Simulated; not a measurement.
# Ba2Ti2O6, PBE +U: a self-consistent calculation at fixed positions

Program: an electronic-structure code (development build), plane waves with its own PAW datasets. The cell is a known structure type with other elements put in, at an estimated volume. It was generated, and needn't be a real material.

## Input

Lengths are in Å, energies in eV and positions fractional. Keys for the starting density, mixing and convergence are left out.

```yaml
crystal:
  lattice:
    - [3.99739642, 0.0, 0.0]
    - [0.0, 7.99479284, 0.0]
    - [0.0, 0.0, 3.99739642]
  atoms:
    - { symbol: Ba, position: [0.5, 0.25, 0.5] }
    - { symbol: Ba, position: [0.5, 0.75, 0.5] }
    - { symbol: Ti, position: [0.0, 0.0, 0.0] }
    - { symbol: Ti, position: [0.0, 0.5, 0.0] }
    - { symbol: O, position: [0.0, 0.0, 0.5] }
    - { symbol: O, position: [0.0, 0.5, 0.5] }
    - { symbol: O, position: [0.5, 0.0, 0.0] }
    - { symbol: O, position: [0.5, 0.5, 0.0] }
    - { symbol: O, position: [0.0, 0.25, 0.0] }
    - { symbol: O, position: [0.0, 0.75, 0.0] }
kpoints:
  mp_grid: { grid: [5, 3, 5], shift: [0.5, 0.5, 0.5] }
magnetization:
  spin_polarized: true
  magnetic_field: -84.01
scf:
  occupations: { method: fermi_dirac }
hamiltonian:
  pseudopotentials: { kind: paw }
  xc: pbe
  hubbard:
    projectors: all-electron-ortho-atomic
    sites: [{ species: Ti, l: d, u_eff: 2.27 }]
basis:
  ecutwfc: 420
```

## Result

- Free energy: -20315.1242 eV per cell, -2031.5124 eV per atom (its zero depends on the PAW datasets)
- Energy extrapolated to zero smearing: -20315.1242 eV per cell
- Valence electrons: 80
- k-points at the start of the run: 12
- Spin: collinear, with every site's spin moment under 0.01 μB

Electrons near each atom are the smooth valence density's integral over a sphere (radii in Å: Ba 1.40, Ti 1.40, O 0.95). The spheres may overlap, only waves up to 11 Å⁻¹ are summed, and the values aren't ionic charges.

| Atom | Electrons |
|---|---|
| Ba 1 | 7.45 |
| Ba 2 | 7.45 |
| Ti 3 | 11.65 |
| Ti 4 | 11.65 |
| O 5 | 5.72 |
| O 6 | 5.72 |
| O 7 | 5.72 |
| O 8 | 5.72 |
| O 9 | 5.72 |
| O 10 | 5.72 |

Long-wave Fourier components of the smooth valence density, as its integral over the cell times exp(-iG·r), in electrons:

| h k l | d, Å | Re | Im |
|---|---|---|---|
| 0 0 1 | 3.997 | 17.0 | 0.00 |
| 0 2 0 | 3.997 | 17.0 | 0.00 |
| 1 0 0 | 3.997 | 17.0 | 0.00 |
| 0 2 1 | 2.827 | 11.0 | 0.00 |
| 0 2 -1 | 2.827 | 11.0 | 0.00 |
| 1 0 1 | 2.827 | 11.0 | 0.00 |
| 1 0 -1 | 2.827 | 11.0 | 0.00 |
| 1 2 0 | 2.827 | 11.0 | 0.00 |
| 1 -2 0 | 2.827 | 11.0 | 0.00 |
| 1 2 1 | 2.308 | -14.1 | 0.00 |
| 1 2 -1 | 2.308 | -14.1 | 0.00 |
| 1 -2 1 | 2.308 | -14.1 | 0.00 |
| 1 -2 -1 | 2.308 | -14.1 | 0.00 |
| 0 0 2 | 1.999 | 29.6 | 0.00 |

This state isn't known to be the ground state.
